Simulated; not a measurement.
# O8Au2Rb2Na4IYbBi2, PBE: a self-consistent calculation at fixed positions

Program: an electronic-structure code (development build), plane waves with its own PAW datasets. The cell is a stack of two films. It was generated, and needn't be a real material.

## Input

Lengths are in Å, energies in eV and positions fractional. Keys for the starting density, mixing and convergence are left out.

```yaml
crystal:
  lattice:
    - [4.089702, 0.076621, 0.018473]
    - [-0.201541, -10.66601, 0.054375]
    - [0.046043, -0.051525, 9.747844]
  atoms:
    - { symbol: O, position: [0.857103, 0.390058, 0.346759] }
    - { symbol: O, position: [0.835419, 0.016629, 0.465382] }
    - { symbol: O, position: [0.345568, 0.002953, 0.093858] }
    - { symbol: O, position: [0.350166, 0.657615, 0.163556] }
    - { symbol: Au, position: [0.850366, 0.327894, 0.132418] }
    - { symbol: Au, position: [0.347627, 0.834329, 0.120376] }
    - { symbol: Rb, position: [0.338347, 0.20463, 0.396506] }
    - { symbol: Rb, position: [0.873151, 0.700071, 0.395413] }
    - { symbol: Na, position: [0.363055, 0.480219, 0.28521] }
    - { symbol: Na, position: [0.336456, 0.923718, 0.501324] }
    - { symbol: Na, position: [0.850854, 0.022688, 0.219752] }
    - { symbol: Na, position: [0.850531, 0.636701, 0.03952] }
    - { symbol: I, position: [0.554144, 0.522951, 0.875571] }
    - { symbol: Yb, position: [0.539605, 0.026528, 0.862162] }
    - { symbol: Bi, position: [0.034604, 0.771117, 0.693587] }
    - { symbol: Bi, position: [0.051794, 0.292189, 0.687634] }
    - { symbol: O, position: [0.041972, 0.895979, 0.866768] }
    - { symbol: O, position: [0.529791, 0.892427, 0.685533] }
    - { symbol: O, position: [0.024497, 0.167374, 0.867259] }
    - { symbol: O, position: [0.526536, 0.161244, 0.697616] }
kpoints:
  mp_grid: { grid: [5, 2, 2], shift: [0.5, 0.5, 0.0] }
magnetization:
  spin_polarized: false
scf:
  occupations: { method: fermi_dirac }
  lower_state_search: "off"
hamiltonian:
  pseudopotentials: { kind: paw }
  xc: pbe
basis:
  ecutwfc: 420
```

## Result

- Free energy: -89415.3987 eV per cell, -4470.7699 eV per atom (its zero depends on the PAW datasets)
- Energy extrapolated to zero smearing: -89415.1840 eV per cell
- Valence electrons: 211
- k-points at the start of the run: 10
- Spin: not polarised

Electrons near each atom are the smooth valence density's integral over a sphere (radii in Å: O 0.95, Au 1.40, Rb 1.40, Na 1.40, I 1.40, Yb 1.40, Bi 1.40). The spheres may overlap, only waves up to 11 Å⁻¹ are summed, and the values aren't ionic charges.

| Atom | Electrons |
|---|---|
| O 1 | 5.48 |
| O 2 | 5.45 |
| O 3 | 5.71 |
| O 4 | 5.64 |
| Au 5 | 17.64 |
| Au 6 | 18.41 |
| Rb 7 | 7.51 |
| Rb 8 | 7.50 |
| Na 9 | 8.46 |
| Na 10 | 8.73 |
| Na 11 | 8.35 |
| Na 12 | 8.63 |
| I 13 | 15.14 |
| Yb 14 | 22.01 |
| Bi 15 | 12.74 |
| Bi 16 | 12.59 |
| O 17 | 5.54 |
| O 18 | 5.57 |
| O 19 | 5.50 |
| O 20 | 5.52 |

Long-wave Fourier components of the smooth valence density, as its integral over the cell times exp(-iG·r), in electrons:

| h k l | d, Å | Re | Im |
|---|---|---|---|
| 0 1 0 | 10.660 | 26.8 | 4.17 |
| 0 0 1 | 9.747 | 30.5 | 5.18 |
| 0 1 1 | 7.232 | 0.14 | 27.3 |
| 0 1 -1 | 7.155 | -4.55 | -13.5 |
| 0 2 0 | 5.330 | 9.81 | 16.5 |
| 0 0 2 | 4.874 | -23.1 | -2.70 |
| 0 2 1 | 4.697 | 27.8 | -2.70 |
| 0 2 -1 | 4.656 | 5.51 | -8.47 |
| 0 1 2 | 4.450 | 17.3 | 12.6 |
| 0 1 -2 | 4.415 | -6.82 | 11.0 |
| 1 0 0 | 4.087 | -9.56 | 2.42 |
| 1 -1 0 | 3.865 | -32.1 | -1.99 |
| 1 0 1 | 3.782 | -17.1 | 0.06 |
| 1 1 0 | 3.769 | 0.27 | -20.7 |

This state isn't known to be the ground state.
